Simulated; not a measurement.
# Mn4As4, PBE: a self-consistent calculation at fixed positions

Program: an electronic-structure code (development build), plane waves with its own PAW datasets. The cell matches entry 1537334 of the Crystallography Open Database, at 1.015 times its volume per atom.

## Input

Lengths are in Å, energies in eV and positions fractional. Keys for the starting density, mixing and convergence are left out.

```yaml
crystal:
  lattice:
    - [5.52282175, 0.0, 0.0]
    - [0.0, 3.43128543, 0.0]
    - [0.0, 0.0, 6.13390012]
  atoms:
    - { symbol: Mn, position: [0.015, 0.25, 0.2] }
    - { symbol: Mn, position: [0.485, 0.75, 0.7] }
    - { symbol: Mn, position: [0.515, 0.25, 0.3] }
    - { symbol: Mn, position: [0.985, 0.75, 0.8] }
    - { symbol: As, position: [0.2, 0.25, 0.57] }
    - { symbol: As, position: [0.3, 0.75, 0.07] }
    - { symbol: As, position: [0.7, 0.25, 0.93] }
    - { symbol: As, position: [0.8, 0.75, 0.43] }
kpoints:
  mp_grid: { grid: [3, 5, 3], shift: [0.0, 0.0, 0.5] }
magnetization:
  spin_polarized: true
scf:
  occupations: { method: fermi_dirac, width: 0.0109 }
hamiltonian:
  pseudopotentials: { kind: paw }
  xc: pbe
basis:
  ecutwfc: 420
```

## Result

- Free energy: -35021.7785 eV per cell, -4377.7223 eV per atom (its zero depends on the PAW datasets)
- Energy extrapolated to zero smearing: -35021.7770 eV per cell
- Valence electrons: 120
- k-points at the start of the run: 12
- Spin: collinear
- Total spin moment of the cell: about 6.6 μB

Electrons near each atom are the smooth valence density's integral over a sphere (radii in Å: Mn 1.40, As 1.40). The spheres may overlap, only waves up to 11 Å⁻¹ are summed, and the values aren't ionic charges. The spin moments are the program's own, from other spheres that don't overlap.

| Atom | Electrons | Spin moment, μB |
|---|---|---|
| Mn 1 | 14.82 | 1.75 |
| Mn 2 | 14.82 | 1.75 |
| Mn 3 | 14.82 | 1.75 |
| Mn 4 | 14.82 | 1.75 |
| As 5 | 14.40 | -0.11 |
| As 6 | 14.40 | -0.11 |
| As 7 | 14.40 | -0.11 |
| As 8 | 14.40 | -0.11 |

Long-wave Fourier components of the smooth valence density, as its integral over the cell times exp(-iG·r), in electrons:

| h k l | d, Å | Re | Im |
|---|---|---|---|
| 1 0 1 | 4.104 | 1.74 | 0.00 |
| 1 0 -1 | 4.104 | 1.74 | 0.00 |
| 0 0 2 | 3.067 | -8.25 | 0.00 |
| 0 1 1 | 2.995 | -22.6 | 0.00 |
| 0 1 -1 | 2.995 | 22.6 | 0.00 |
| 2 0 0 | 2.761 | 8.02 | 0.00 |
| 1 0 2 | 2.681 | -29.3 | 0.00 |
| 1 0 -2 | 2.681 | 29.3 | 0.00 |
| 1 1 1 | 2.632 | 30.3 | 0.00 |
| 1 1 -1 | 2.632 | 30.3 | 0.00 |
| 1 -1 1 | 2.632 | -30.3 | 0.00 |
| 1 -1 -1 | 2.632 | -30.3 | 0.00 |
| 2 0 1 | 2.518 | 2.27 | 0.00 |
| 2 0 -1 | 2.518 | -2.27 | 0.00 |

This state isn't known to be the ground state.
